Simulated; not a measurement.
# Cu4O8Cs4, PBE +U: a self-consistent calculation at fixed positions

Program: an electronic-structure code (development build), plane waves with its own PAW datasets. The cell is a known structure type with other elements put in, at an estimated volume. It was generated, and needn't be a real material.

## Input

Lengths are in Å, energies in eV and positions fractional. Keys for the starting density, mixing and convergence are left out.

```yaml
crystal:
  lattice:
    - [7.19472652, -6.03072704, 0.0]
    - [2.39824217, 6.03072704, 0.0]
    - [0.0, 0.0, -5.4487268]
  atoms:
    - { symbol: Cu, position: [0.0, 0.0, 0.75] }
    - { symbol: Cu, position: [0.5, 0.5, 0.75] }
    - { symbol: Cu, position: [0.0, 0.0, 0.25] }
    - { symbol: Cu, position: [0.5, 0.5, 0.25] }
    - { symbol: O, position: [0.448, 0.656, 0.0] }
    - { symbol: O, position: [0.948, 0.156, 0.0] }
    - { symbol: O, position: [0.052, 0.844, 0.5] }
    - { symbol: O, position: [0.552, 0.344, 0.5] }
    - { symbol: O, position: [0.052, 0.844, 0.0] }
    - { symbol: O, position: [0.552, 0.344, 0.0] }
    - { symbol: O, position: [0.448, 0.656, 0.5] }
    - { symbol: O, position: [0.948, 0.156, 0.5] }
    - { symbol: Cs, position: [0.346, 0.962, 0.75] }
    - { symbol: Cs, position: [0.846, 0.462, 0.75] }
    - { symbol: Cs, position: [0.154, 0.538, 0.25] }
    - { symbol: Cs, position: [0.654, 0.038, 0.25] }
kpoints:
  mp_grid: { grid: [2, 3, 4], shift: [0.5, 0.5, 0.0] }
magnetization:
  spin_polarized: true
scf:
  occupations: { method: fermi_dirac }
hamiltonian:
  pseudopotentials: { kind: paw }
  xc: pbe
  hubbard:
    projectors: all-electron-ortho-atomic
    sites: [{ species: Cu, l: d, u_eff: 6.12 }]
basis:
  ecutwfc: 420
```

## Result

- Free energy: -53712.2206 eV per cell, -3357.0138 eV per atom (its zero depends on the PAW datasets)
- Energy extrapolated to zero smearing: -53712.2180 eV per cell
- Valence electrons: 160
- k-points at the start of the run: 9
- Spin: collinear, with every site's spin moment under 0.01 μB

Electrons near each atom are the smooth valence density's integral over a sphere (radii in Å: Cu 1.40, O 0.95, Cs 1.40). The spheres may overlap, only waves up to 11 Å⁻¹ are summed, and the values aren't ionic charges.

| Atom | Electrons |
|---|---|
| Cu 1 | 19.77 |
| Cu 2 | 19.77 |
| Cu 3 | 19.77 |
| Cu 4 | 19.77 |
| O 5 | 5.60 |
| O 6 | 5.60 |
| O 7 | 5.60 |
| O 8 | 5.60 |
| O 9 | 5.60 |
| O 10 | 5.60 |
| O 11 | 5.60 |
| O 12 | 5.60 |
| Cs 13 | 6.76 |
| Cs 14 | 6.76 |
| Cs 15 | 6.76 |
| Cs 16 | 6.76 |

Long-wave Fourier components of the smooth valence density, as its integral over the cell times exp(-iG·r), in electrons:

| h k l | d, Å | Re | Im |
|---|---|---|---|
| 1 -1 0 | 6.031 | 62.0 | 0.00 |
| 2 0 0 | 4.457 | 92.4 | 0.00 |
| 1 1 0 | 4.457 | 92.4 | 0.00 |
| 1 -1 1 | 4.043 | 12.8 | 0.00 |
| 1 -1 -1 | 4.043 | -12.8 | 0.00 |
| 2 0 1 | 3.450 | -14.5 | 0.00 |
| 2 0 -1 | 3.450 | 14.5 | 0.00 |
| 1 1 1 | 3.450 | 14.5 | 0.00 |
| 1 1 -1 | 3.450 | -14.5 | 0.00 |
| 3 -1 0 | 3.081 | 55.6 | 0.00 |
| 0 2 0 | 3.081 | 55.6 | 0.00 |
| 2 -2 0 | 3.015 | 27.7 | 0.00 |
| 0 0 2 | 2.724 | -31.0 | 0.00 |
| 3 -1 1 | 2.682 | 4.26 | 0.00 |

This state isn't known to be the ground state.
